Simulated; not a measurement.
# Ba2N, a composed functional: a self-consistent calculation at fixed positions

Program: an electronic-structure code (development build), plane waves with its own PAW datasets. The cell is strained, with displaced atoms. It was generated, and needn't be a real material.

## Input

Lengths are in Å, energies in eV and positions fractional. Keys for the starting density, mixing and convergence are left out.

```yaml
crystal:
  lattice:
    - [2.043987, 3.694594, -0.002109]
    - [-1.961393, 3.646908, 0.047449]
    - [-0.119478, -2.398601, 7.54336]
  atoms:
    - { symbol: Ba, position: [0.286785, 0.230193, 0.826099] }
    - { symbol: Ba, position: [0.729669, 0.687503, 0.233962] }
    - { symbol: "N", position: [0.965881, 0.995903, 0.995563] }
kpoints:
  mp_grid: { grid: [3, 3, 2], shift: [0, 0, 0] }
magnetization:
  spin_polarized: false
scf:
  occupations: { method: fermi_dirac }
hamiltonian:
  pseudopotentials: { kind: paw }
  xc: { exchange: pbesol, correlation: pbesol, exx: { coeff: 0.382 } }
basis:
  ecutwfc: 420
```

## Result

The hybrid ran on the mesh above. Its free energy and density were then corrected to a 5×5×3 mesh, by adding the change that a PBEsol run showed between the two meshes.

- Free energy: -12193.1279 eV per cell, -4064.3760 eV per atom (its zero depends on the PAW datasets)
- Valence electrons: 25
- k-points at the start of the run: 10
- Spin: not polarised

Electrons near each atom are the smooth valence density's integral over a sphere (radii in Å: Ba 1.40, N 1.02). The spheres may overlap, only waves up to 11 Å⁻¹ are summed, and the values aren't ionic charges.

| Atom | Electrons |
|---|---|
| Ba 1 | 7.41 |
| Ba 2 | 7.34 |
| N 3 | 4.63 |

Long-wave Fourier components of the smooth valence density, as its integral over the cell times exp(-iG·r), in electrons:

| h k l | d, Å | Re | Im |
|---|---|---|---|
| 0 0 1 | 7.556 | 9.56 | -0.67 |
| 0 0 2 | 3.778 | -3.15 | 3.20 |
| 1 1 -1 | 3.615 | 4.26 | 1.01 |
| 1 1 0 | 3.505 | -4.24 | -0.77 |
| 1 0 0 | 3.499 | 2.45 | 0.92 |
| 0 1 0 | 3.455 | 2.95 | -0.24 |
| 1 0 -1 | 3.403 | -4.43 | -0.41 |
| 0 1 -1 | 3.302 | -3.36 | -3.43 |
| 1 1 -2 | 3.062 | 9.40 | 4.49 |
| 0 1 1 | 3.003 | 9.92 | 0.62 |
| 1 0 1 | 2.987 | 9.43 | -0.58 |
| 1 1 1 | 2.871 | -0.33 | 0.79 |
| 1 0 -2 | 2.817 | 0.99 | -0.21 |
| 0 1 -2 | 2.725 | 1.19 | -1.50 |

This state isn't known to be the ground state.
